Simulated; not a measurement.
# N2CCl2Sr2, PBE: a self-consistent calculation at fixed positions

Program: an electronic-structure code (development build), plane waves with its own PAW datasets. The cell is strained, with displaced atoms. It was generated, and needn't be a real material.

## Input

Lengths are in Å, energies in eV and positions fractional. Keys for the starting density, mixing and convergence are left out.

```yaml
crystal:
  lattice:
    - [0.018029, 4.329974, -0.015246]
    - [4.927568, -2.14458, 0.051871]
    - [0.948506, 0.029952, -7.271007]
  atoms:
    - { symbol: "N", position: [0.117089, 0.238178, 0.552653] }
    - { symbol: "N", position: [0.880461, 0.764121, 0.451513] }
    - { symbol: C, position: [0.999525, 0.001902, 0.498752] }
    - { symbol: Cl, position: [0.374885, 0.742013, 0.854733] }
    - { symbol: Cl, position: [0.630673, 0.258864, 0.149336] }
    - { symbol: Sr, position: [0.318485, 0.631338, 0.270492] }
    - { symbol: Sr, position: [0.68001, 0.363013, 0.732639] }
kpoints:
  mp_grid: { grid: [5, 4, 3], shift: [0.5, 0.0, 0.5] }
magnetization:
  spin_polarized: false
scf:
  occupations: { method: fermi_dirac }
  lower_state_search: "off"
hamiltonian:
  pseudopotentials: { kind: paw }
  xc: pbe
basis:
  ecutwfc: 420
```

## Result

- Free energy: -10277.3717 eV per cell, -1468.1960 eV per atom (its zero depends on the PAW datasets)
- Energy extrapolated to zero smearing: -10277.3717 eV per cell
- Valence electrons: 48
- k-points at the start of the run: 31
- Spin: not polarised

Electrons near each atom are the smooth valence density's integral over a sphere (radii in Å: N 1.02, C 1.06, Cl 1.28, Sr 1.40). The spheres may overlap, only waves up to 11 Å⁻¹ are summed, and the values aren't ionic charges.

| Atom | Electrons |
|---|---|
| N 1 | 5.22 |
| N 2 | 5.24 |
| C 3 | 4.97 |
| Cl 4 | 6.24 |
| Cl 5 | 6.24 |
| Sr 6 | 7.99 |
| Sr 7 | 7.99 |

Long-wave Fourier components of the smooth valence density, as the integral over the cell of the density times exp(-iG·r), in electrons:

| h k l | d, Å | Re | Im |
|---|---|---|---|
| 0 0 1 | 7.279 | -7.07 | 0.02 |
| 0 1 0 | 4.901 | -6.19 | -0.21 |
| 0 1 1 | 4.313 | 1.28 | 0.20 |
| 1 0 0 | 3.971 | -2.96 | 0.15 |
| 1 -1 0 | 3.950 | -2.53 | 0.29 |
| 0 1 -1 | 3.856 | -6.41 | -0.11 |
| 0 0 2 | 3.639 | -4.48 | 0.15 |
| 1 0 1 | 3.570 | -14.5 | 0.00 |
| 1 -1 -1 | 3.534 | -14.3 | -0.10 |
| 1 -1 1 | 3.412 | -7.56 | -0.07 |
| 1 0 -1 | 3.408 | -7.63 | 0.05 |
| 0 1 2 | 3.106 | -4.23 | 0.33 |
| 0 1 -2 | 2.767 | 19.2 | 0.43 |
| 1 0 2 | 2.760 | 13.8 | -0.30 |

This state isn't known to be the ground state.
